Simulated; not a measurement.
# P4Cu2Y2, r2SCAN: a self-consistent calculation at fixed positions

Program: an electronic-structure code (development build), plane waves with its own PAW datasets. The cell matches entry 1531280 of the Crystallography Open Database, at 0.995 times its volume per atom.

## Input

Lengths are in Å, energies in eV and positions fractional. Keys for the starting density, mixing and convergence are left out.

```yaml
crystal:
  lattice:
    - [2.639845, 2.668344, 0.0]
    - [2.639845, -2.668344, 0.0]
    - [0.0, 0.0, -9.674861]
  atoms:
    - { symbol: P, position: [0.25, 0.25, 0.0] }
    - { symbol: P, position: [0.75, 0.75, 0.0] }
    - { symbol: Cu, position: [0.25, 0.25, 0.5] }
    - { symbol: Cu, position: [0.75, 0.75, 0.5] }
    - { symbol: "Y", position: [0.25, 0.75, 0.76584] }
    - { symbol: "Y", position: [0.75, 0.25, 0.23416] }
    - { symbol: P, position: [0.25, 0.75, 0.3414] }
    - { symbol: P, position: [0.75, 0.25, 0.6586] }
kpoints:
  mp_grid: { grid: [5, 5, 2], shift: [0.0, 0.0, 0.0] }
magnetization:
  spin_polarized: false
scf:
  occupations: { method: gaussian, width: 0.0757 }
  lower_state_search: "off"
hamiltonian:
  pseudopotentials: { kind: paw }
  xc: r2scan
basis:
  ecutwfc: 500
```

## Result

- Free energy: -24026.3511 eV per cell, -3003.2939 eV per atom (its zero depends on the PAW datasets)
- Energy extrapolated to zero smearing: -24026.3426 eV per cell
- Valence electrons: 80
- k-points at the start of the run: 18
- Spin: not polarised

Electrons near each atom are the smooth valence density's integral over a sphere (radii in Å: P 1.39, Cu 1.40, Y 1.40). The spheres may overlap, only waves up to 11 Å⁻¹ are summed, and the values aren't ionic charges.

| Atom | Electrons |
|---|---|
| P 1 | 4.50 |
| P 2 | 4.50 |
| Cu 3 | 18.87 |
| Cu 4 | 18.87 |
| Y 5 | 8.97 |
| Y 6 | 8.97 |
| P 7 | 4.77 |
| P 8 | 4.77 |

Long-wave Fourier components of the smooth valence density, as its integral over the cell times exp(-iG·r), in electrons:

| h k l | d, Å | Re | Im |
|---|---|---|---|
| 0 0 1 | 9.675 | -30.7 | 0.00 |
| 0 0 2 | 4.837 | 22.4 | 0.00 |
| 0 1 1 | 3.499 | -8.13 | 0.00 |
| 0 1 -1 | 3.499 | 8.13 | 0.00 |
| 1 0 1 | 3.499 | 8.13 | 0.00 |
| 1 0 -1 | 3.499 | -8.13 | 0.00 |
| 0 0 3 | 3.225 | -25.3 | 0.00 |
| 0 1 2 | 2.965 | -5.26 | 0.00 |
| 0 1 -2 | 2.965 | 5.26 | 0.00 |
| 1 0 2 | 2.965 | 5.26 | 0.00 |
| 1 0 -2 | 2.965 | -5.26 | 0.00 |
| 1 -1 0 | 2.668 | 18.5 | 0.00 |
| 1 1 0 | 2.640 | -18.5 | 0.00 |
| 1 -1 1 | 2.572 | -24.2 | 0.00 |

This state isn't known to be the ground state.
